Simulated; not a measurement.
# Pt2Si2Eu, revPBE with spin-orbit coupling: a self-consistent calculation at fixed positions

Program: an electronic-structure code (development build), plane waves with its own PAW datasets. The cell is a known structure type with other elements put in, then strained and with its atoms displaced. It was generated, and needn't be a real material.

## Input

Lengths are in Å, energies in eV and positions fractional. Keys for the starting density, mixing and convergence are left out.

```yaml
crystal:
  lattice:
    - [0.012047, 4.359112, 0.057253]
    - [4.172885, 0.012047, -0.048016]
    - [2.150912, 2.11589, -5.116348]
  atoms:
    - { symbol: Pt, position: [0.750357, 0.290205, 0.519527] }
    - { symbol: Pt, position: [0.242687, 0.727787, 0.539648] }
    - { symbol: Si, position: [0.388369, 0.406259, 0.267783] }
    - { symbol: Si, position: [0.645891, 0.566436, 0.786739] }
    - { symbol: Eu, position: [0.962493, 0.02233, 0.987495], spin: 7, spin_axis: [0.36212, 0.35623, -0.86138] }
kpoints:
  mp_grid: { grid: [5, 5, 4], shift: [0.0, 0.5, 0.5] }
magnetization:
  noncollinear: true
  spin_orbit: true
scf:
  occupations: { method: fermi_dirac }
hamiltonian:
  pseudopotentials: { kind: paw_fr }
  xc: revpbe
basis:
  ecutwfc: 420
```

## Result

- Free energy: -35197.8992 eV per cell, -7039.5798 eV per atom (its zero depends on the PAW datasets)
- Energy extrapolated to zero smearing: -35197.8161 eV per cell
- Valence electrons: 61
- k-points at the start of the run: 100
- Spin: spinor wavefunctions
- Total spin moment of the cell: about (-3.0, 6.0, 0.1) μB

Electrons near each atom are the smooth valence density's integral over a sphere (radii in Å: Pt 1.40, Si 1.40, Eu 1.40). The spheres may overlap, only waves up to 11 Å⁻¹ are summed, and the values aren't ionic charges. The spin moments are the program's own, under a smooth weight round each atom that overlaps its neighbours', so an atom can show some of a neighbour's spin and they needn't add up to the total.

| Atom | Electrons | Spin moment (x, y, z), μB |
|---|---|---|
| Pt 1 | 17.18 | 0.00, 0.01, 0.00 |
| Pt 2 | 17.12 | 0.00, 0.01, 0.00 |
| Si 3 | 3.59 | 0.00, 0.00, 0.00 |
| Si 4 | 3.85 | -0.01, 0.01, 0.00 |
| Eu 5 | 14.83 | -2.72, 5.58, 0.08 |

Long-wave Fourier components of the smooth valence density, as its integral over the cell times exp(-iG·r), in electrons:

| h k l | d, Å | Re | Im |
|---|---|---|---|
| 0 0 1 | 5.119 | -15.6 | 6.56 |
| 1 0 0 | 4.049 | 9.65 | 3.16 |
| 1 0 1 | 3.971 | 9.52 | 4.37 |
| 0 1 1 | 3.895 | 13.2 | -1.42 |
| 0 1 0 | 3.833 | 3.22 | -1.62 |
| 1 1 1 | 3.023 | -9.42 | 6.02 |
| 1 -1 0 | 3.005 | -10.4 | 1.43 |
| 1 0 -1 | 2.722 | 8.07 | 1.09 |
| 0 1 2 | 2.672 | 8.50 | 0.44 |
| 1 0 2 | 2.652 | 6.80 | 3.63 |
| 1 -1 -1 | 2.632 | 25.9 | 7.46 |
| 0 1 -1 | 2.612 | 13.5 | -1.06 |
| 1 1 0 | 2.605 | 26.9 | 0.15 |
| 1 1 2 | 2.601 | 25.0 | -5.18 |

This state isn't known to be the ground state.
